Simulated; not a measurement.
# BeCuLi2P2, PBE +U with spin-orbit coupling: a self-consistent calculation at fixed positions

Program: an electronic-structure code (development build), plane waves with its own PAW datasets. The cell is a crystal's, with a point defect. It was generated, and needn't be a real material.

## Input

Lengths are in Å, energies in eV and positions fractional. Keys for the starting density, mixing and convergence are left out.

```yaml
crystal:
  lattice:
    - [3.670874, -0.043464, -0.027588]
    - [-0.043464, 3.638825, -0.01879]
    - [-0.046008, -0.031336, 6.221123]
  atoms:
    - { symbol: Be, position: [0.010468, 0.993717, 0.008829] }
    - { symbol: Cu, position: [0.504534, 0.50176, 0.006333] }
    - { symbol: Li, position: [0.497044, 0.001825, 0.65954] }
    - { symbol: Li, position: [0.000824, 0.508735, 0.335468] }
    - { symbol: P, position: [0.497772, 0.010321, 0.209853] }
    - { symbol: P, position: [0.982335, 0.489792, 0.78335] }
kpoints:
  mp_grid: { grid: [5, 5, 3], shift: [0.5, 0.5, 0.5] }
magnetization:
  noncollinear: true
  spin_orbit: true
scf:
  occupations: { method: cold, width: 0.0501 }
hamiltonian:
  pseudopotentials: { kind: paw_fr }
  xc: pbe
  hubbard:
    projectors: all-electron-ortho-atomic
    sites: [{ species: Cu, l: d, u: 3.79, j: 0.62 }]
basis:
  ecutwfc: 420
```

## Result

- Free energy: -8641.2230 eV per cell, -1440.2038 eV per atom (its zero depends on the PAW datasets)
- Energy extrapolated to zero smearing: -8641.2223 eV per cell
- Valence electrons: 37
- k-points at the start of the run: 38
- Spin: spinor wavefunctions, with every site's spin moment under 0.01 μB

Electrons near each atom are the smooth valence density's integral over a sphere (radii in Å: Be 1.31, Cu 1.40, Li 1.40, P 1.39). The spheres may overlap, only waves up to 11 Å⁻¹ are summed, and the values aren't ionic charges.

| Atom | Electrons |
|---|---|
| Be 1 | 2.21 |
| Cu 2 | 19.23 |
| Li 3 | 2.68 |
| Li 4 | 2.71 |
| P 5 | 4.85 |
| P 6 | 4.68 |

Eigenvalues of the Hubbard occupation matrices (spin and orbital together):

- Cu 2 3d: 0.95 0.95 0.96 0.96 0.98 0.98 0.98 0.98 0.99 0.99

Long-wave Fourier components of the smooth valence density, as its integral over the cell times exp(-iG·r), in electrons:

| h k l | d, Å | Re | Im |
|---|---|---|---|
| 0 0 1 | 6.220 | 18.3 | -0.79 |
| 1 0 0 | 3.670 | -14.9 | 0.60 |
| 0 1 0 | 3.638 | -14.8 | -0.04 |
| 1 0 -1 | 3.182 | -14.1 | -0.87 |
| 0 1 -1 | 3.155 | -14.3 | 0.25 |
| 1 0 1 | 3.140 | -14.4 | 1.64 |
| 0 1 1 | 3.126 | -14.0 | 0.00 |
| 0 0 2 | 3.110 | 10.2 | -1.46 |
| 1 -1 0 | 2.615 | 8.00 | -0.60 |
| 1 1 0 | 2.553 | 8.05 | -0.61 |
| 1 -1 -1 | 2.413 | 14.6 | 0.28 |
| 1 -1 1 | 2.408 | 14.4 | -0.73 |
| 1 0 -2 | 2.390 | -12.7 | -4.38 |
| 1 1 -1 | 2.377 | 14.1 | -0.10 |

This state isn't known to be the ground state.
